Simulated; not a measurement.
# SnRuZr, PBEsol: a self-consistent calculation at fixed positions

Program: an electronic-structure code (development build), plane waves with its own PAW datasets. The cell is a known structure type with other elements put in, then strained and with its atoms displaced. It was generated, and needn't be a real material.

## Input

Lengths are in Å, energies in eV and positions fractional. Keys for the starting density, mixing and convergence are left out.

```yaml
crystal:
  lattice:
    - [0.005748, 3.199912, 3.197154]
    - [3.259444, 0.03873, 3.164173]
    - [3.272099, 3.179585, 0.026075]
  atoms:
    - { symbol: Sn, position: [0.261274, 0.266229, 0.22515] }
    - { symbol: Ru, position: [0.465525, 0.499702, 0.505998] }
    - { symbol: Zr, position: [0.101124, 0.001608, 0.94591] }
kpoints:
  mp_grid: { grid: [5, 5, 5], shift: [0.0, 0.5, 0.0] }
magnetization:
  spin_polarized: false
scf:
  occupations: { method: fermi_dirac }
  lower_state_search: "off"
hamiltonian:
  pseudopotentials: { kind: paw }
  xc: pbesol
basis:
  ecutwfc: 420
```

## Result

- Free energy: -15893.8910 eV per cell, -5297.9637 eV per atom (its zero depends on the PAW datasets)
- Energy extrapolated to zero smearing: -15893.8326 eV per cell
- Valence electrons: 42
- k-points at the start of the run: 63
- Spin: not polarised

Electrons near each atom are the smooth valence density's integral over a sphere (radii in Å: Sn 1.40, Ru 1.40, Zr 1.40). The spheres may overlap, only waves up to 11 Å⁻¹ are summed, and the values aren't ionic charges.

| Atom | Electrons |
|---|---|
| Sn 1 | 12.72 |
| Ru 2 | 15.06 |
| Zr 3 | 10.12 |

Long-wave Fourier components of the smooth valence density, as its integral over the cell times exp(-iG·r), in electrons:

| h k l | d, Å | Re | Im |
|---|---|---|---|
| 1 1 1 | 3.722 | -4.13 | 5.25 |
| 1 0 0 | 3.713 | -5.94 | -16.4 |
| 0 0 1 | 3.680 | -3.05 | -6.50 |
| 0 1 0 | 3.661 | -5.07 | -9.53 |
| 0 1 1 | 3.263 | 7.68 | 1.25 |
| 1 0 1 | 3.170 | 7.37 | -0.76 |
| 1 1 0 | 3.167 | 6.37 | -0.07 |
| 1 1 2 | 2.280 | 17.0 | 1.99 |
| 1 0 -1 | 2.275 | 15.0 | -2.94 |
| 1 2 1 | 2.270 | 16.6 | -0.67 |
| 1 -1 0 | 2.267 | 16.2 | -0.67 |
| 2 1 1 | 2.262 | 14.8 | -1.05 |
| 0 1 -1 | 2.220 | 16.0 | -2.54 |
| 1 2 2 | 1.962 | -2.25 | -5.78 |

This state isn't known to be the ground state.
